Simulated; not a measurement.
# RbCr2, r2SCAN: a self-consistent calculation at fixed positions

Program: an electronic-structure code (development build), plane waves with its own PAW datasets. The cell is a known structure type with other elements put in, at an estimated volume. It was generated, and needn't be a real material.

## Input

Lengths are in Å, energies in eV and positions fractional. Keys for the starting density, mixing and convergence are left out.

```yaml
crystal:
  lattice:
    - [0.0, 3.327686, 3.327686]
    - [3.327686, 0.0, 3.327686]
    - [3.327686, 3.327686, 0.0]
  atoms:
    - { symbol: Rb, position: [0.0, 0.0, 0.0] }
    - { symbol: Cr, position: [0.25, 0.25, 0.25] }
    - { symbol: Cr, position: [0.75, 0.75, 0.75] }
kpoints:
  mp_grid: { grid: [5, 5, 5], shift: [0.0, 0.0, 0.0] }
magnetization:
  spin_polarized: false
scf:
  occupations: { method: fermi_dirac }
  lower_state_search: "off"
hamiltonian:
  pseudopotentials: { kind: paw }
  xc: r2scan
basis:
  ecutwfc: 500
```

## Result

- Free energy: -10031.1360 eV per cell, -3343.7120 eV per atom (its zero depends on the PAW datasets)
- Energy extrapolated to zero smearing: -10030.9263 eV per cell
- Valence electrons: 37
- k-points at the start of the run: 10
- Spin: not polarised

Electrons near each atom are the smooth valence density's integral over a sphere (radii in Å: Rb 1.40, Cr 1.40). The spheres may overlap, only waves up to 11 Å⁻¹ are summed, and the values aren't ionic charges.

| Atom | Electrons |
|---|---|
| Rb 1 | 7.72 |
| Cr 2 | 12.86 |
| Cr 3 | 12.86 |

Long-wave Fourier components of the smooth valence density, as its integral over the cell times exp(-iG·r), in electrons:

| h k l | d, Å | Re | Im |
|---|---|---|---|
| 0 0 1 | 3.842 | 5.27 | 0.00 |
| 0 1 0 | 3.842 | 5.27 | 0.00 |
| 1 0 0 | 3.842 | 5.27 | 0.00 |
| 1 1 1 | 3.842 | 5.27 | 0.00 |
| 0 1 1 | 3.328 | -15.2 | 0.00 |
| 1 0 1 | 3.328 | -15.2 | 0.00 |
| 1 1 0 | 3.328 | -15.2 | 0.00 |
| 0 1 -1 | 2.353 | 18.3 | 0.00 |
| 1 0 -1 | 2.353 | 18.3 | 0.00 |
| 1 1 2 | 2.353 | 18.3 | 0.00 |
| 1 2 1 | 2.353 | 18.3 | 0.00 |
| 1 -1 0 | 2.353 | 18.3 | 0.00 |
| 2 1 1 | 2.353 | 18.3 | 0.00 |
| 0 1 2 | 2.007 | 1.84 | 0.00 |

This state isn't known to be the ground state.
